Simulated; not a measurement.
# ScB12, LDA: a self-consistent calculation at fixed positions

Program: an electronic-structure code (development build), plane waves with its own PAW datasets. The cell is strained, with displaced atoms. It was generated, and needn't be a real material.

## Input

Lengths are in Å, energies in eV and positions fractional. Keys for the starting density, mixing and convergence are left out.

```yaml
crystal:
  lattice:
    - [-0.005359, 3.796821, 3.694042]
    - [3.67696, 0.052021, 3.636662]
    - [3.736246, 3.798726, -0.007265]
  atoms:
    - { symbol: Sc, position: [0.99784, 0.995711, 0.005961] }
    - { symbol: B, position: [0.844582, 0.501724, 0.498044] }
    - { symbol: B, position: [0.837534, 0.501674, 0.160786] }
    - { symbol: B, position: [0.502333, 0.840054, 0.158022] }
    - { symbol: B, position: [0.505675, 0.837542, 0.499058] }
    - { symbol: B, position: [0.167462, 0.493575, 0.497175] }
    - { symbol: B, position: [0.497332, 0.164033, 0.497351] }
    - { symbol: B, position: [0.498717, 0.153859, 0.844046] }
    - { symbol: B, position: [0.16499, 0.494867, 0.841711] }
    - { symbol: B, position: [0.156905, 0.840938, 0.489682] }
    - { symbol: B, position: [0.503845, 0.51389, 0.823411] }
    - { symbol: B, position: [0.495081, 0.506019, 0.172066] }
    - { symbol: B, position: [0.839052, 0.173713, 0.494709] }
kpoints:
  mp_grid: { grid: [4, 4, 4], shift: [0.5, 0.5, 0.5] }
magnetization:
  spin_polarized: false
scf:
  occupations: { method: fermi_dirac }
  lower_state_search: "off"
hamiltonian:
  pseudopotentials: { kind: paw }
  xc: lda
basis:
  ecutwfc: 420
```

## Result

- Free energy: -3888.6073 eV per cell, -299.1236 eV per atom (its zero depends on the PAW datasets)
- Energy extrapolated to zero smearing: -3888.5835 eV per cell
- Valence electrons: 47
- k-points at the start of the run: 32
- Spin: not polarised

Electrons near each atom are the smooth valence density's integral over a sphere (radii in Å: Sc 1.40, B 1.15). The spheres may overlap, only waves up to 11 Å⁻¹ are summed, and the values aren't ionic charges.

| Atom | Electrons |
|---|---|
| Sc 1 | 9.58 |
| B 2 | 3.51 |
| B 3 | 3.48 |
| B 4 | 3.56 |
| B 5 | 3.49 |
| B 6 | 3.54 |
| B 7 | 3.49 |
| B 8 | 3.43 |
| B 9 | 3.38 |
| B 10 | 3.37 |
| B 11 | 3.40 |
| B 12 | 3.49 |
| B 13 | 3.47 |

Long-wave Fourier components of the smooth valence density, as its integral over the cell times exp(-iG·r), in electrons:

| h k l | d, Å | Re | Im |
|---|---|---|---|
| 0 0 1 | 4.317 | 2.05 | -0.64 |
| 1 0 0 | 4.315 | 2.21 | 0.08 |
| 1 1 1 | 4.305 | 2.29 | -0.18 |
| 0 1 0 | 4.226 | 2.19 | 0.31 |
| 1 0 1 | 3.771 | 6.93 | -0.33 |
| 0 1 1 | 3.709 | 7.24 | 0.15 |
| 1 1 0 | 3.668 | 6.47 | -0.01 |
| 1 1 2 | 2.664 | 1.57 | 0.01 |
| 2 1 1 | 2.648 | 1.90 | 0.17 |
| 1 0 -1 | 2.631 | 2.18 | 0.34 |
| 1 -1 0 | 2.625 | 2.15 | 0.18 |
| 0 1 -1 | 2.612 | 2.40 | 0.55 |
| 1 2 1 | 2.585 | 2.12 | 0.32 |
| 2 1 2 | 2.279 | 7.55 | -0.01 |

This state isn't known to be the ground state.
